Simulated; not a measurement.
# P2I4, a composed functional: a self-consistent calculation at fixed positions

Program: an electronic-structure code (development build), plane waves with its own PAW datasets. The cell matches entry 2004493 of the Crystallography Open Database, at 1.002 times its volume per atom.

## Input

Lengths are in Å, energies in eV and positions fractional. Keys for the starting density, mixing and convergence are left out.

```yaml
crystal:
  lattice:
    - [4.463982, 0.0, 0.0]
    - [1.007783, 6.97629, 0.0]
    - [2.044676, 0.8985, 7.003418]
  atoms:
    - { symbol: P, position: [0.607, 0.1395, 0.9628] }
    - { symbol: P, position: [0.393, 0.8605, 0.0372] }
    - { symbol: I, position: [0.44239, 0.22834, 0.66245] }
    - { symbol: I, position: [0.55761, 0.77166, 0.33755] }
    - { symbol: I, position: [0.18239, 0.3085, 0.19424] }
    - { symbol: I, position: [0.81761, 0.6915, 0.80576] }
kpoints:
  mp_grid: { grid: [4, 3, 3], shift: [0.5, 0.5, 0.0] }
magnetization:
  spin_polarized: false
scf:
  occupations: { method: fermi_dirac }
  lower_state_search: "off"
hamiltonian:
  pseudopotentials: { kind: paw }
  xc: { exchange: r2scan, correlation: pbesol }
basis:
  ecutwfc: 500
```

## Result

- Free energy: -31674.7311 eV per cell, -5279.1219 eV per atom (its zero depends on the PAW datasets)
- Energy extrapolated to zero smearing: -31674.7311 eV per cell
- Valence electrons: 78
- k-points at the start of the run: 18
- Spin: not polarised

Electrons near each atom are the smooth valence density's integral over a sphere (radii in Å: P 1.39, I 1.40). The spheres may overlap, only waves up to 11 Å⁻¹ are summed, and the values aren't ionic charges.

| Atom | Electrons |
|---|---|
| P 1 | 4.50 |
| P 2 | 4.50 |
| I 3 | 15.08 |
| I 4 | 15.08 |
| I 5 | 15.09 |
| I 6 | 15.09 |

Long-wave Fourier components of the smooth valence density, as its integral over the cell times exp(-iG·r), in electrons:

| h k l | d, Å | Re | Im |
|---|---|---|---|
| 0 0 1 | 7.003 | 2.43 | 0.00 |
| 0 1 0 | 6.920 | -1.59 | 0.00 |
| 0 1 1 | 5.269 | -0.88 | 0.00 |
| 0 1 -1 | 4.636 | -1.69 | 0.00 |
| 1 0 0 | 4.265 | -17.8 | 0.00 |
| 1 0 1 | 4.157 | -2.98 | 0.00 |
| 1 1 1 | 3.878 | -23.0 | 0.00 |
| 1 1 0 | 3.811 | -35.3 | 0.00 |
| 0 0 2 | 3.502 | -23.7 | 0.00 |
| 1 -1 0 | 3.473 | 16.7 | 0.00 |
| 0 2 0 | 3.460 | -39.1 | 0.00 |
| 1 -1 1 | 3.314 | 31.8 | 0.00 |
| 0 1 2 | 3.298 | -24.0 | 0.00 |
| 1 0 -1 | 3.282 | 23.4 | 0.00 |

This state isn't known to be the ground state.
